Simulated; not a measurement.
# LaZn4P3, a composed functional: a self-consistent calculation at fixed positions

Program: an electronic-structure code (development build), plane waves with its own PAW datasets. The cell is a crystal's, with a point defect. It was generated, and needn't be a real material.

## Input

Lengths are in Å, energies in eV and positions fractional. Keys for the starting density, mixing and convergence are left out.

```yaml
crystal:
  lattice:
    - [2.116568, 3.679066, 0.031996]
    - [-2.111039, 3.675874, 0.019353]
    - [0.03002, -2.376928, 10.51731]
  atoms:
    - { symbol: La, position: [0.502171, 0.499582, 0.504818] }
    - { symbol: Zn, position: [0.103838, 0.091678, 0.28705] }
    - { symbol: Zn, position: [0.896055, 0.920301, 0.732527] }
    - { symbol: Zn, position: [0.31759, 0.276233, 0.886219] }
    - { symbol: Zn, position: [0.663961, 0.742594, 0.093232] }
    - { symbol: P, position: [0.253915, 0.209602, 0.649432] }
    - { symbol: P, position: [0.768357, 0.809898, 0.341612] }
    - { symbol: P, position: [0.042525, 0.968341, 0.001306] }
kpoints:
  mp_grid: { grid: [5, 5, 2], shift: [0.0, 0.0, 0.0] }
magnetization:
  spin_polarized: false
scf:
  occupations: { method: gaussian, width: 0.0374 }
  lower_state_search: "off"
hamiltonian:
  pseudopotentials: { kind: paw }
  xc: { exchange: r2scan, correlation: pbe }
basis:
  ecutwfc: 500
```

## Result

- Free energy: -21844.8758 eV per cell, -2730.6095 eV per atom (its zero depends on the PAW datasets)
- Energy extrapolated to zero smearing: -21844.8734 eV per cell
- Valence electrons: 74
- k-points at the start of the run: 26
- Spin: not polarised

Electrons near each atom are the smooth valence density's integral over a sphere (radii in Å: La 1.40, Zn 1.40, P 1.39). The spheres may overlap, only waves up to 11 Å⁻¹ are summed, and the values aren't ionic charges.

| Atom | Electrons |
|---|---|
| La 1 | 8.27 |
| Zn 2 | 11.19 |
| Zn 3 | 11.12 |
| Zn 4 | 11.07 |
| Zn 5 | 11.09 |
| P 6 | 4.71 |
| P 7 | 4.64 |
| P 8 | 4.42 |

Long-wave Fourier components of the smooth valence density, as its integral over the cell times exp(-iG·r), in electrons:

| h k l | d, Å | Re | Im |
|---|---|---|---|
| 0 0 1 | 10.534 | 3.83 | 1.54 |
| 0 0 2 | 5.267 | -5.33 | 2.47 |
| 1 0 0 | 3.648 | 3.46 | -1.14 |
| 1 1 -1 | 3.647 | 8.20 | 0.31 |
| 0 1 0 | 3.639 | 12.7 | -0.09 |
| 1 1 0 | 3.593 | -5.48 | 0.19 |
| 0 1 -1 | 3.567 | -3.13 | 2.82 |
| 1 0 -1 | 3.563 | -4.81 | 0.50 |
| 0 0 3 | 3.511 | 4.27 | -2.14 |
| 1 0 1 | 3.342 | 0.33 | 0.19 |
| 0 1 1 | 3.325 | 7.18 | 1.42 |
| 1 1 -2 | 3.316 | 3.49 | -2.17 |
| 1 1 1 | 3.198 | -33.2 | 0.24 |
| 0 1 -2 | 3.167 | -33.0 | 1.52 |

This state isn't known to be the ground state.
